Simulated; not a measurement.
# Br6Ge2, a composed functional +U: a self-consistent calculation at fixed positions

Program: an electronic-structure code (development build), plane waves with its own PAW datasets. The cell is a known structure type with other elements put in, at an estimated volume. It was generated, and needn't be a real material.

## Input

Lengths are in Å, energies in eV and positions fractional. Keys for the starting density, mixing and convergence are left out.

```yaml
crystal:
  lattice:
    - [3.351699, 5.780211, 0.0]
    - [3.351699, -5.780211, 0.0]
    - [2.405853, 0.0, -7.195356]
  atoms:
    - { symbol: Br, position: [0.7416, 0.7416, 0.7428] }
    - { symbol: Br, position: [0.2584, 0.2584, 0.2572] }
    - { symbol: Br, position: [0.42083, 0.10837, 0.7701] }
    - { symbol: Br, position: [0.89163, 0.57917, 0.2299] }
    - { symbol: Br, position: [0.57917, 0.89163, 0.2299] }
    - { symbol: Br, position: [0.10837, 0.42083, 0.7701] }
    - { symbol: Ge, position: [0.4523, 0.4523, 0.6622] }
    - { symbol: Ge, position: [0.5477, 0.5477, 0.3378] }
kpoints:
  mp_grid: { grid: [3, 3, 3], shift: [0.0, 0.0, 0.0] }
magnetization:
  spin_polarized: false
scf:
  occupations: { method: fermi_dirac, width: 0.0253 }
  lower_state_search: "off"
hamiltonian:
  pseudopotentials: { kind: paw }
  xc: { exchange: { slater: 0.21, rpw86: 0.79 }, correlation: pbesol }
  hubbard:
    projectors: all-electron-ortho-atomic
    sites: [{ species: Br, l: p, u_eff: 3.54 }]
basis:
  ecutwfc: 420
```

## Result

- Free energy: -25341.1417 eV per cell, -3167.6427 eV per atom (its zero depends on the PAW datasets)
- Energy extrapolated to zero smearing: -25341.1417 eV per cell
- Valence electrons: 70
- k-points at the start of the run: 10
- Spin: not polarised

Electrons near each atom are the smooth valence density's integral over a sphere (radii in Å: Br 1.40, Ge 1.40). The spheres may overlap, only waves up to 11 Å⁻¹ are summed, and the values aren't ionic charges.

| Atom | Electrons |
|---|---|
| Br 1 | 6.17 |
| Br 2 | 6.17 |
| Br 3 | 6.16 |
| Br 4 | 6.16 |
| Br 5 | 6.16 |
| Br 6 | 6.16 |
| Ge 7 | 13.52 |
| Ge 8 | 13.52 |

Eigenvalues of the Hubbard occupation matrices (for one spin):

- Br 1 4p: 0.72 0.96 0.96
- Br 2 4p: 0.72 0.96 0.96
- Br 3 4p: 0.72 0.96 0.96
- Br 4 4p: 0.72 0.96 0.96
- Br 5 4p: 0.72 0.96 0.96
- Br 6 4p: 0.72 0.96 0.96

Long-wave Fourier components of the smooth valence density, as its integral over the cell times exp(-iG·r), in electrons:

| h k l | d, Å | Re | Im |
|---|---|---|---|
| 0 0 1 | 7.195 | -10.9 | 0.00 |
| 1 -1 0 | 5.780 | 26.9 | 0.00 |
| 0 1 0 | 5.571 | -24.7 | 0.00 |
| 1 0 0 | 5.571 | -24.7 | 0.00 |
| 0 1 1 | 5.152 | 18.7 | 0.00 |
| 1 0 1 | 5.152 | 18.7 | 0.00 |
| 1 -1 1 | 4.506 | -13.2 | 0.00 |
| 1 -1 -1 | 4.506 | -13.2 | 0.00 |
| 0 1 -1 | 3.910 | 4.49 | 0.00 |
| 1 0 -1 | 3.910 | 4.49 | 0.00 |
| 0 0 2 | 3.598 | -31.2 | 0.00 |
| 0 1 2 | 3.497 | 7.18 | 0.00 |
| 1 0 2 | 3.497 | 7.18 | 0.00 |
| 1 1 1 | 3.323 | -21.6 | 0.00 |

This state isn't known to be the ground state.
